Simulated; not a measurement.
# Mo2F10Ca2, r2SCAN: a self-consistent calculation at fixed positions

Program: an electronic-structure code (development build), plane waves with its own PAW datasets. The cell is a known structure type with other elements put in, at an estimated volume. It was generated, and needn't be a real material.

## Input

Lengths are in Å, energies in eV and positions fractional. Keys for the starting density, mixing and convergence are left out.

```yaml
crystal:
  lattice:
    - [4.546873, 3.267891, 0.0]
    - [4.546873, -3.267891, 0.0]
    - [3.316879, 0.0, -6.84605]
  atoms:
    - { symbol: Mo, position: [0.0, 0.0, 0.0] }
    - { symbol: Mo, position: [0.0, 0.0, 0.5] }
    - { symbol: F, position: [0.7497, 0.7957, 0.1174] }
    - { symbol: F, position: [0.2043, 0.2503, 0.3826] }
    - { symbol: F, position: [0.2503, 0.2043, 0.8826] }
    - { symbol: F, position: [0.7957, 0.7497, 0.6174] }
    - { symbol: Ca, position: [0.5426, 0.4574, 0.75] }
    - { symbol: Ca, position: [0.4574, 0.5426, 0.25] }
    - { symbol: F, position: [0.7163, 0.3031, 0.0291] }
    - { symbol: F, position: [0.6969, 0.2837, 0.4709] }
    - { symbol: F, position: [0.2837, 0.6969, 0.9709] }
    - { symbol: F, position: [0.3031, 0.7163, 0.5291] }
    - { symbol: F, position: [0.9279, 0.0721, 0.75] }
    - { symbol: F, position: [0.0721, 0.9279, 0.25] }
kpoints:
  mp_grid: { grid: [4, 4, 3], shift: [0.0, 0.0, 0.5] }
magnetization:
  spin_polarized: false
scf:
  occupations: { method: fermi_dirac, width: 0.0315 }
  lower_state_search: "off"
hamiltonian:
  pseudopotentials: { kind: paw }
  xc: r2scan
basis:
  ecutwfc: 500
```

## Result

- Free energy: -21687.3749 eV per cell, -1549.0982 eV per atom (its zero depends on the PAW datasets)
- Energy extrapolated to zero smearing: -21687.3310 eV per cell
- Valence electrons: 118
- k-points at the start of the run: 17
- Spin: not polarised

Electrons near each atom are the smooth valence density's integral over a sphere (radii in Å: Mo 1.40, F 0.96, Ca 1.40). The spheres may overlap, only waves up to 11 Å⁻¹ are summed, and the values aren't ionic charges.

| Atom | Electrons |
|---|---|
| Mo 1 | 13.78 |
| Mo 2 | 13.78 |
| F 3 | 6.83 |
| F 4 | 6.83 |
| F 5 | 6.83 |
| F 6 | 6.83 |
| Ca 7 | 8.48 |
| Ca 8 | 8.48 |
| F 9 | 6.82 |
| F 10 | 6.82 |
| F 11 | 6.82 |
| F 12 | 6.82 |
| F 13 | 6.86 |
| F 14 | 6.86 |

Long-wave Fourier components of the smooth valence density, as its integral over the cell times exp(-iG·r), in electrons:

| h k l | d, Å | Re | Im |
|---|---|---|---|
| 0 1 0 | 5.107 | 15.4 | 0.00 |
| 1 0 0 | 5.107 | 15.4 | 0.00 |
| 0 1 1 | 4.761 | 5.87 | 0.00 |
| 1 0 1 | 4.761 | -5.87 | 0.00 |
| 1 1 0 | 4.092 | 46.5 | 0.00 |
| 0 1 -1 | 3.646 | -2.98 | 0.00 |
| 1 0 -1 | 3.646 | 2.98 | 0.00 |
| 1 1 2 | 3.475 | 18.4 | 0.00 |
| 0 0 2 | 3.423 | 17.2 | 0.00 |
| 0 1 2 | 3.287 | 34.9 | 0.00 |
| 1 0 2 | 3.287 | 34.9 | 0.00 |
| 1 -1 0 | 3.268 | 36.4 | 0.00 |
| 1 -1 1 | 2.949 | -0.77 | 0.00 |
| 1 -1 -1 | 2.949 | 0.77 | 0.00 |

This state isn't known to be the ground state.
